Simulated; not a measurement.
# P4Nb4Zr3Sc, r2SCAN: a self-consistent calculation at fixed positions

Program: an electronic-structure code (development build), plane waves with its own PAW datasets. The cell is a crystal's, with a point defect. It was generated, and needn't be a real material.

## Input

Lengths are in Å, energies in eV and positions fractional. Keys for the starting density, mixing and convergence are left out.

```yaml
crystal:
  lattice:
    - [7.060062, -0.000665, 0.018452]
    - [-0.000345, 3.634444, -0.00064]
    - [0.02234, -0.001495, 8.607518]
  atoms:
    - { symbol: P, position: [0.267641, 0.257359, 0.650043] }
    - { symbol: P, position: [0.222753, 0.734009, 0.143865] }
    - { symbol: P, position: [0.766152, 0.225972, 0.850728] }
    - { symbol: P, position: [0.74767, 0.754546, 0.36227] }
    - { symbol: Nb, position: [0.13253, 0.247031, 0.934129] }
    - { symbol: Nb, position: [0.371956, 0.770822, 0.426113] }
    - { symbol: Nb, position: [0.629277, 0.25714, 0.563688] }
    - { symbol: Nb, position: [0.857814, 0.741831, 0.063145] }
    - { symbol: Zr, position: [0.032757, 0.23714, 0.321806] }
    - { symbol: Sc, position: [0.461321, 0.767816, 0.829868] }
    - { symbol: Zr, position: [0.51895, 0.246502, 0.162541] }
    - { symbol: Zr, position: [0.966069, 0.75155, 0.669585] }
kpoints:
  mp_grid: { grid: [3, 5, 2], shift: [0.5, 0.5, 0.0] }
magnetization:
  spin_polarized: false
scf:
  occupations: { method: fermi_dirac }
  lower_state_search: "off"
hamiltonian:
  pseudopotentials: { kind: paw }
  xc: r2scan
total_charge: -1
basis:
  ecutwfc: 500
```

## Result

- Free energy: -36015.6876 eV per cell, -3001.3073 eV per atom (its zero depends on the PAW datasets)
- Energy extrapolated to zero smearing: -36015.5913 eV per cell
- Valence electrons: 120
- k-points at the start of the run: 16
- Spin: not polarised

Electrons near each atom are the smooth valence density's integral over a sphere (radii in Å: P 1.39, Nb 1.40, Zr 1.40, Sc 1.40). The spheres may overlap, only waves up to 11 Å⁻¹ are summed, and the values aren't ionic charges.

| Atom | Electrons |
|---|---|
| P 1 | 4.81 |
| P 2 | 4.93 |
| P 3 | 4.84 |
| P 4 | 4.84 |
| Nb 5 | 11.46 |
| Nb 6 | 11.42 |
| Nb 7 | 11.46 |
| Nb 8 | 11.44 |
| Zr 9 | 10.08 |
| Sc 10 | 9.61 |
| Zr 11 | 10.02 |
| Zr 12 | 10.03 |

Long-wave Fourier components of the smooth valence density, as its integral over the cell times exp(-iG·r), in electrons:

| h k l | d, Å | Re | Im |
|---|---|---|---|
| 0 0 1 | 8.607 | 0.72 | -0.85 |
| 1 0 0 | 7.060 | 0.19 | -0.48 |
| 1 0 1 | 5.473 | 8.25 | -0.42 |
| 1 0 -1 | 5.445 | 9.71 | -1.04 |
| 0 0 2 | 4.304 | 4.22 | 0.07 |
| 1 0 2 | 3.683 | 12.1 | 1.80 |
| 1 0 -2 | 3.666 | -14.4 | 2.00 |
| 0 1 0 | 3.634 | 2.18 | 0.02 |
| 2 0 0 | 3.530 | 13.5 | 1.82 |
| 0 1 -1 | 3.349 | 3.65 | -0.34 |
| 0 1 1 | 3.348 | -4.76 | -0.20 |
| 2 0 1 | 3.272 | 1.29 | 0.06 |
| 2 0 -1 | 3.260 | -2.53 | 0.47 |
| 1 -1 0 | 3.232 | 0.07 | -0.80 |

This state isn't known to be the ground state.
